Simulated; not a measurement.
# Ba6Pb2O2, r2SCAN: a self-consistent calculation at fixed positions

Program: an electronic-structure code (development build), plane waves with its own PAW datasets. The cell is strained, with displaced atoms. It was generated, and needn't be a real material.

## Input

Lengths are in Å, energies in eV and positions fractional. Keys for the starting density, mixing and convergence are left out.

```yaml
crystal:
  lattice:
    - [0.020393, 7.686562, -0.035978]
    - [7.717846, 0.020393, 0.033595]
    - [3.845363, 3.878919, -5.390248]
  atoms:
    - { symbol: Ba, position: [0.213933, 0.205562, 0.53438] }
    - { symbol: Ba, position: [0.817351, 0.801034, 0.456949] }
    - { symbol: Ba, position: [0.266826, 0.280581, 0.946715] }
    - { symbol: Ba, position: [0.2641, 0.770171, 0.991247] }
    - { symbol: Ba, position: [0.720106, 0.72659, 0.996905] }
    - { symbol: Ba, position: [0.731745, 0.223443, 0.029855] }
    - { symbol: Pb, position: [0.245267, 0.76323, 0.511767] }
    - { symbol: Pb, position: [0.698299, 0.20412, 0.567009] }
    - { symbol: O, position: [0.03163, 0.986393, 0.005691] }
    - { symbol: O, position: [0.52988, 0.545025, 0.910564] }
kpoints:
  mp_grid: { grid: [3, 3, 4], shift: [0.0, 0.0, 0.0] }
magnetization:
  spin_polarized: false
scf:
  occupations: { method: fermi_dirac, width: 0.0265 }
  lower_state_search: "off"
hamiltonian:
  pseudopotentials: { kind: paw }
  xc: r2scan
basis:
  ecutwfc: 500
```

## Result

- Free energy: -60775.0315 eV per cell, -6077.5031 eV per atom (its zero depends on the PAW datasets)
- Energy extrapolated to zero smearing: -60775.0310 eV per cell
- Valence electrons: 100
- k-points at the start of the run: 19
- Spin: not polarised

Electrons near each atom are the smooth valence density's integral over a sphere (radii in Å: Ba 1.40, Pb 1.40, O 0.95). The spheres may overlap, only waves up to 11 Å⁻¹ are summed, and the values aren't ionic charges.

| Atom | Electrons |
|---|---|
| Ba 1 | 7.41 |
| Ba 2 | 7.47 |
| Ba 3 | 7.42 |
| Ba 4 | 7.46 |
| Ba 5 | 7.41 |
| Ba 6 | 7.38 |
| Pb 7 | 12.15 |
| Pb 8 | 12.16 |
| O 9 | 5.70 |
| O 10 | 5.64 |

Long-wave Fourier components of the smooth valence density, as its integral over the cell times exp(-iG·r), in electrons:

| h k l | d, Å | Re | Im |
|---|---|---|---|
| 0 1 0 | 6.301 | 8.75 | 2.69 |
| 1 0 1 | 6.286 | -1.18 | -3.49 |
| 0 1 1 | 6.249 | -0.73 | -1.35 |
| 1 0 0 | 6.230 | -2.49 | -1.27 |
| 1 1 1 | 5.461 | 1.30 | -5.33 |
| 1 -1 0 | 5.431 | 1.57 | -2.90 |
| 0 0 1 | 5.389 | 1.79 | 9.54 |
| 0 2 1 | 3.859 | 18.8 | -1.30 |
| 1 -1 1 | 3.850 | 17.4 | 1.89 |
| 2 0 1 | 3.843 | 18.2 | -2.89 |
| 1 1 2 | 3.837 | 18.6 | -5.68 |
| 1 1 0 | 3.835 | 19.2 | 2.98 |
| 1 -1 -1 | 3.801 | 17.8 | 1.53 |
| 1 2 1 | 3.294 | 4.22 | -0.19 |

This state isn't known to be the ground state.
